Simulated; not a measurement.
# Sn2Cd2, PBE: a self-consistent calculation at fixed positions

Program: an electronic-structure code (development build), plane waves with its own PAW datasets. The cell is a known structure type with other elements put in, at an estimated volume. It was generated, and needn't be a real material.

## Input

Lengths are in Å, energies in eV and positions fractional. Keys for the starting density, mixing and convergence are left out.

```yaml
crystal:
  lattice:
    - [2.277821, 3.945297, 0.0]
    - [-2.277821, 3.945297, 0.0]
    - [0.0, 0.0, 7.3878]
  atoms:
    - { symbol: Sn, position: [0.33333, 0.33334, 0.0] }
    - { symbol: Sn, position: [0.66666, 0.66667, 0.5] }
    - { symbol: Cd, position: [0.33333, 0.33334, 0.385] }
    - { symbol: Cd, position: [0.66666, 0.66667, 0.885] }
kpoints:
  mp_grid: { grid: [5, 5, 3], shift: [0.0, 0.0, 0.0] }
magnetization:
  spin_polarized: false
scf:
  occupations: { method: fermi_dirac }
  lower_state_search: "off"
hamiltonian:
  pseudopotentials: { kind: paw }
  xc: pbe
basis:
  ecutwfc: 420
```

## Result

- Free energy: -28555.8345 eV per cell, -7138.9586 eV per atom (its zero depends on the PAW datasets)
- Energy extrapolated to zero smearing: -28555.7915 eV per cell
- Valence electrons: 68
- k-points at the start of the run: 10
- Spin: not polarised

Electrons near each atom are the smooth valence density's integral over a sphere (radii in Å: Sn 1.40, Cd 1.40). The spheres may overlap, only waves up to 11 Å⁻¹ are summed, and the values aren't ionic charges.

| Atom | Electrons |
|---|---|
| Sn 1 | 12.22 |
| Sn 2 | 12.22 |
| Cd 3 | 18.83 |
| Cd 4 | 18.83 |

Long-wave Fourier components of the smooth valence density, as its integral over the cell times exp(-iG·r), in electrons:

| h k l | d, Å | Re | Im |
|---|---|---|---|
| 1 1 0 | 3.945 | -25.5 | 0.00 |
| 0 1 0 | 3.945 | -25.5 | 0.00 |
| 1 0 0 | 3.945 | -25.5 | 0.00 |
| 0 0 2 | 3.694 | 22.8 | 30.1 |
| 1 1 1 | 3.480 | 16.8 | -3.31 |
| 1 1 -1 | 3.480 | -16.8 | -3.31 |
| 0 1 1 | 3.480 | -16.8 | 3.31 |
| 0 1 -1 | 3.480 | 16.8 | 3.31 |
| 1 0 1 | 3.480 | -16.8 | 3.31 |
| 1 0 -1 | 3.480 | 16.8 | 3.31 |
| 0 1 2 | 2.696 | -8.93 | -12.3 |
| 0 1 -2 | 2.696 | -8.93 | 12.3 |
| 1 0 2 | 2.696 | -8.93 | -12.3 |
| 1 0 -2 | 2.696 | -8.93 | 12.3 |

This state isn't known to be the ground state.
